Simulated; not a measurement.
# LuB12, r2SCAN: a self-consistent calculation at fixed positions

Program: an electronic-structure code (development build), plane waves with its own PAW datasets. The cell is a known structure type with other elements put in, then strained and with its atoms displaced. It was generated, and needn't be a real material.

## Input

Lengths are in Å, energies in eV and positions fractional. Keys for the starting density, mixing and convergence are left out.

```yaml
crystal:
  lattice:
    - [-0.067101, 3.813175, 3.752429]
    - [3.761373, -0.013806, 3.699134]
    - [3.854569, 3.853077, -0.107002]
  atoms:
    - { symbol: Lu, position: [0.999512, 0.988553, 0.007454] }
    - { symbol: B, position: [0.844733, 0.500067, 0.489353] }
    - { symbol: B, position: [0.838365, 0.49203, 0.159622] }
    - { symbol: B, position: [0.493977, 0.820533, 0.187681] }
    - { symbol: B, position: [0.497978, 0.83957, 0.486719] }
    - { symbol: B, position: [0.153918, 0.495233, 0.514045] }
    - { symbol: B, position: [0.490945, 0.171227, 0.508727] }
    - { symbol: B, position: [0.526498, 0.154703, 0.82952] }
    - { symbol: B, position: [0.170008, 0.504534, 0.82996] }
    - { symbol: B, position: [0.166761, 0.80744, 0.482362] }
    - { symbol: B, position: [0.483588, 0.524855, 0.835272] }
    - { symbol: B, position: [0.493911, 0.47988, 0.175244] }
    - { symbol: B, position: [0.832197, 0.163948, 0.531341] }
kpoints:
  mp_grid: { grid: [4, 4, 4], shift: [0.0, 0.0, 0.5] }
magnetization:
  spin_polarized: false
scf:
  occupations: { method: fermi_dirac }
  lower_state_search: "off"
hamiltonian:
  pseudopotentials: { kind: paw }
  xc: r2scan
basis:
  ecutwfc: 500
```

## Result

- Free energy: -16623.9042 eV per cell, -1278.7619 eV per atom (its zero depends on the PAW datasets)
- Energy extrapolated to zero smearing: -16623.8796 eV per cell
- Valence electrons: 61
- k-points at the start of the run: 32
- Spin: not polarised

Electrons near each atom are the smooth valence density's integral over a sphere (radii in Å: Lu 1.40, B 1.15). The spheres may overlap, only waves up to 11 Å⁻¹ are summed, and the values aren't ionic charges.

| Atom | Electrons |
|---|---|
| Lu 1 | 22.89 |
| B 2 | 3.34 |
| B 3 | 3.17 |
| B 4 | 3.40 |
| B 5 | 3.33 |
| B 6 | 3.56 |
| B 7 | 3.33 |
| B 8 | 3.28 |
| B 9 | 3.30 |
| B 10 | 3.47 |
| B 11 | 3.26 |
| B 12 | 3.29 |
| B 13 | 3.35 |

Long-wave Fourier components of the smooth valence density, as the integral over the cell of the density times exp(-iG·r), in electrons:

| h k l | d, Å | Re | Im |
|---|---|---|---|
| 0 0 1 | 4.503 | 13.9 | -0.90 |
| 1 0 0 | 4.441 | 14.5 | -0.17 |
| 0 1 0 | 4.359 | 13.9 | 1.69 |
| 1 1 1 | 4.337 | 14.5 | 0.57 |
| 1 0 1 | 3.840 | 18.9 | -0.35 |
| 0 1 1 | 3.839 | 19.7 | 0.58 |
| 1 1 0 | 3.776 | 19.1 | 1.98 |
| 1 0 -1 | 2.751 | 13.0 | 0.73 |
| 1 1 2 | 2.723 | 12.9 | -0.22 |
| 0 1 -1 | 2.711 | 12.4 | 1.72 |
| 1 -1 0 | 2.706 | 11.9 | -0.55 |
| 2 1 1 | 2.674 | 12.3 | -0.05 |
| 1 2 1 | 2.637 | 12.5 | 1.52 |
| 0 1 2 | 2.346 | 15.6 | -0.33 |

This state isn't known to be the ground state.
